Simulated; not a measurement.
# GaV4Se8, PBE: a self-consistent calculation at fixed positions

Program: an electronic-structure code (development build), plane waves with its own PAW datasets. The cell is disordered. It was generated, and needn't be a real material.

## Input

Lengths are in Å, energies in eV and positions fractional. Keys for the starting density, mixing and convergence are left out.

```yaml
crystal:
  lattice:
    - [7.271192, 0.748622, 0.119689]
    - [1.084972, 7.154594, 0.297916]
    - [0.470704, -0.816596, 5.297913]
  atoms:
    - { symbol: Ga, position: [0.673441, 0.161647, 0.695432] }
    - { symbol: V, position: [0.31645, 0.143583, 0.526313] }
    - { symbol: V, position: [0.613488, 0.654786, 0.052402] }
    - { symbol: V, position: [0.02334, 0.95779, 0.303144] }
    - { symbol: V, position: [0.132561, 0.562788, 0.478447] }
    - { symbol: Se, position: [0.388786, 0.382797, 0.020452] }
    - { symbol: Se, position: [0.857208, 0.361536, 0.361778] }
    - { symbol: Se, position: [0.999736, 0.153738, 0.870821] }
    - { symbol: Se, position: [0.510511, 0.508203, 0.589804] }
    - { symbol: Se, position: [0.885596, 0.840004, 0.847657] }
    - { symbol: Se, position: [0.639751, 0.094654, 0.171975] }
    - { symbol: Se, position: [0.019347, 0.503833, 0.991596] }
    - { symbol: Se, position: [0.62533, 0.819808, 0.549672] }
kpoints:
  mp_grid: { grid: [3, 3, 4], shift: [0.5, 0.5, 0.0] }
magnetization:
  spin_polarized: false
scf:
  occupations: { method: fermi_dirac }
  lower_state_search: "off"
hamiltonian:
  pseudopotentials: { kind: paw }
  xc: pbe
basis:
  ecutwfc: 420
```

## Result

- Free energy: -59176.2719 eV per cell, -4552.0209 eV per atom (its zero depends on the PAW datasets)
- Energy extrapolated to zero smearing: -59175.9358 eV per cell
- Valence electrons: 193
- k-points at the start of the run: 19
- Spin: not polarised

Electrons near each atom are the smooth valence density's integral over a sphere (radii in Å: Ga 1.40, V 1.40, Se 1.40). The spheres may overlap, only waves up to 11 Å⁻¹ are summed, and the values aren't ionic charges.

| Atom | Electrons |
|---|---|
| Ga 1 | 12.13 |
| V 2 | 11.62 |
| V 3 | 11.61 |
| V 4 | 11.65 |
| V 5 | 11.69 |
| Se 6 | 14.98 |
| Se 7 | 14.97 |
| Se 8 | 15.04 |
| Se 9 | 15.01 |
| Se 10 | 15.16 |
| Se 11 | 15.04 |
| Se 12 | 15.04 |
| Se 13 | 15.02 |

Long-wave Fourier components of the smooth valence density, as its integral over the cell times exp(-iG·r), in electrons:

| h k l | d, Å | Re | Im |
|---|---|---|---|
| 1 0 0 | 7.029 | 4.23 | 29.7 |
| 0 1 0 | 6.958 | -7.59 | -16.7 |
| 1 1 0 | 5.754 | -3.01 | 20.0 |
| 0 0 1 | 5.320 | -1.01 | 6.18 |
| 0 1 -1 | 4.501 | 0.15 | -7.55 |
| 1 0 1 | 4.501 | 14.4 | 1.59 |
| 1 -1 0 | 4.403 | 16.0 | 17.8 |
| 1 0 -1 | 4.023 | 18.3 | 6.19 |
| 0 1 1 | 3.996 | -9.14 | -0.68 |
| 1 1 -1 | 3.919 | 4.40 | 14.0 |
| 1 1 1 | 3.894 | -7.84 | 14.1 |
| 1 -1 1 | 3.674 | 6.04 | 25.2 |
| 2 1 0 | 3.530 | 5.81 | -2.41 |
| 2 0 0 | 3.515 | 31.3 | -14.9 |

This state isn't known to be the ground state.
